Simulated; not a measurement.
# Ba2In2Li2, r2SCAN: a self-consistent calculation at fixed positions

Program: an electronic-structure code (development build), plane waves with its own PAW datasets. The cell is a known structure type with other elements put in, then strained and with its atoms displaced. It was generated, and needn't be a real material.

## Input

Lengths are in Å, energies in eV and positions fractional. Keys for the starting density, mixing and convergence are left out.

```yaml
crystal:
  lattice:
    - [4.696881, -0.158349, 0.027808]
    - [-2.485575, 4.136403, 0.012042]
    - [0.051175, 0.055134, 8.806628]
  atoms:
    - { symbol: Ba, position: [0.938864, 0.964442, 0.99435] }
    - { symbol: Ba, position: [0.028538, 0.008036, 0.485603] }
    - { symbol: In, position: [0.698263, 0.364463, 0.274742] }
    - { symbol: In, position: [0.284828, 0.639841, 0.752198] }
    - { symbol: Li, position: [0.328555, 0.659414, 0.238027] }
    - { symbol: Li, position: [0.679345, 0.338036, 0.753297] }
kpoints:
  mp_grid: { grid: [5, 5, 2], shift: [0.5, 0.5, 0.0] }
magnetization:
  spin_polarized: false
scf:
  occupations: { method: fermi_dirac }
  lower_state_search: "off"
hamiltonian:
  pseudopotentials: { kind: paw }
  xc: r2scan
basis:
  ecutwfc: 500
```

## Result

- Free energy: -23563.4195 eV per cell, -3927.2366 eV per atom (its zero depends on the PAW datasets)
- Energy extrapolated to zero smearing: -23563.3149 eV per cell
- Valence electrons: 52
- k-points at the start of the run: 26
- Spin: not polarised

Electrons near each atom are the smooth valence density's integral over a sphere (radii in Å: Ba 1.40, In 1.40, Li 1.40). The spheres may overlap, only waves up to 11 Å⁻¹ are summed, and the values aren't ionic charges.

| Atom | Electrons |
|---|---|
| Ba 1 | 7.40 |
| Ba 2 | 7.43 |
| In 3 | 11.60 |
| In 4 | 11.57 |
| Li 5 | 2.81 |
| Li 6 | 2.84 |

Long-wave Fourier components of the smooth valence density, as its integral over the cell times exp(-iG·r), in electrons:

| h k l | d, Å | Re | Im |
|---|---|---|---|
| 0 0 1 | 8.806 | -1.44 | -0.32 |
| 0 0 2 | 4.403 | -12.6 | 4.53 |
| 1 -1 0 | 4.182 | -2.23 | -0.47 |
| 0 1 0 | 4.050 | -4.20 | 1.04 |
| 1 0 0 | 3.944 | 2.93 | 0.79 |
| 1 -1 1 | 3.784 | -10.9 | 1.36 |
| 1 -1 -1 | 3.772 | 11.9 | 4.23 |
| 0 1 1 | 3.698 | -9.43 | 2.40 |
| 0 1 -1 | 3.661 | 10.6 | 2.60 |
| 1 0 1 | 3.622 | 13.1 | 1.68 |
| 1 0 -1 | 3.577 | -12.8 | 0.22 |
| 1 -1 2 | 3.039 | 19.2 | -0.04 |
| 1 -1 -2 | 3.026 | 14.8 | 0.71 |
| 0 1 2 | 3.001 | 20.0 | -0.52 |

This state isn't known to be the ground state.
